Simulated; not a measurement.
# FeCl, PBE: a self-consistent calculation at fixed positions

Program: an electronic-structure code (development build), plane waves with its own PAW datasets. The cell is a known structure type with other elements put in, then strained and with its atoms displaced. It was generated, and needn't be a real material.

## Input

Lengths are in Å, energies in eV and positions fractional. Keys for the starting density, mixing and convergence are left out.

```yaml
crystal:
  lattice:
    - [-0.035083, 2.803787, 2.810201]
    - [2.819139, 0.011777, 2.763341]
    - [2.79146, 2.729248, 0.039456]
  atoms:
    - { symbol: Fe, position: [0.037366, 0.988278, 0.973525] }
    - { symbol: Cl, position: [0.220306, 0.27467, 0.257159] }
kpoints:
  mp_grid: { grid: [6, 6, 6], shift: [0.5, 0.5, 0.5] }
magnetization:
  spin_polarized: false
scf:
  occupations: { method: fermi_dirac }
  lower_state_search: "off"
hamiltonian:
  pseudopotentials: { kind: paw }
  xc: pbe
basis:
  ecutwfc: 420
```

## Result

- Free energy: -5558.4225 eV per cell, -2779.2112 eV per atom (its zero depends on the PAW datasets)
- Energy extrapolated to zero smearing: -5558.3184 eV per cell
- Valence electrons: 23
- k-points at the start of the run: 108
- Spin: not polarised

Electrons near each atom are the smooth valence density's integral over a sphere (radii in Å: Fe 1.40, Cl 1.28). The spheres may overlap, only waves up to 11 Å⁻¹ are summed, and the values aren't ionic charges.

| Atom | Electrons |
|---|---|
| Fe 1 | 15.40 |
| Cl 2 | 6.31 |

Long-wave Fourier components of the smooth valence density, as its integral over the cell times exp(-iG·r), in electrons:

| h k l | d, Å | Re | Im |
|---|---|---|---|
| 1 0 0 | 3.274 | 12.3 | -6.59 |
| 1 1 1 | 3.220 | 11.9 | 3.85 |
| 0 1 0 | 3.200 | 11.2 | -2.82 |
| 0 0 1 | 3.158 | 11.4 | -1.71 |
| 0 1 1 | 2.822 | 7.66 | 3.31 |
| 1 1 0 | 2.766 | 7.74 | -1.87 |
| 1 0 1 | 2.759 | 7.89 | -1.18 |
| 1 -1 0 | 1.995 | 9.36 | -2.13 |
| 2 1 1 | 1.985 | 9.52 | -1.70 |
| 1 0 -1 | 1.978 | 9.02 | -3.00 |
| 1 2 1 | 1.973 | 9.66 | 0.45 |
| 1 1 2 | 1.951 | 9.44 | 1.35 |
| 0 1 -1 | 1.924 | 9.34 | -0.89 |
| 1 -1 -1 | 1.712 | 6.11 | -2.70 |

This state isn't known to be the ground state.
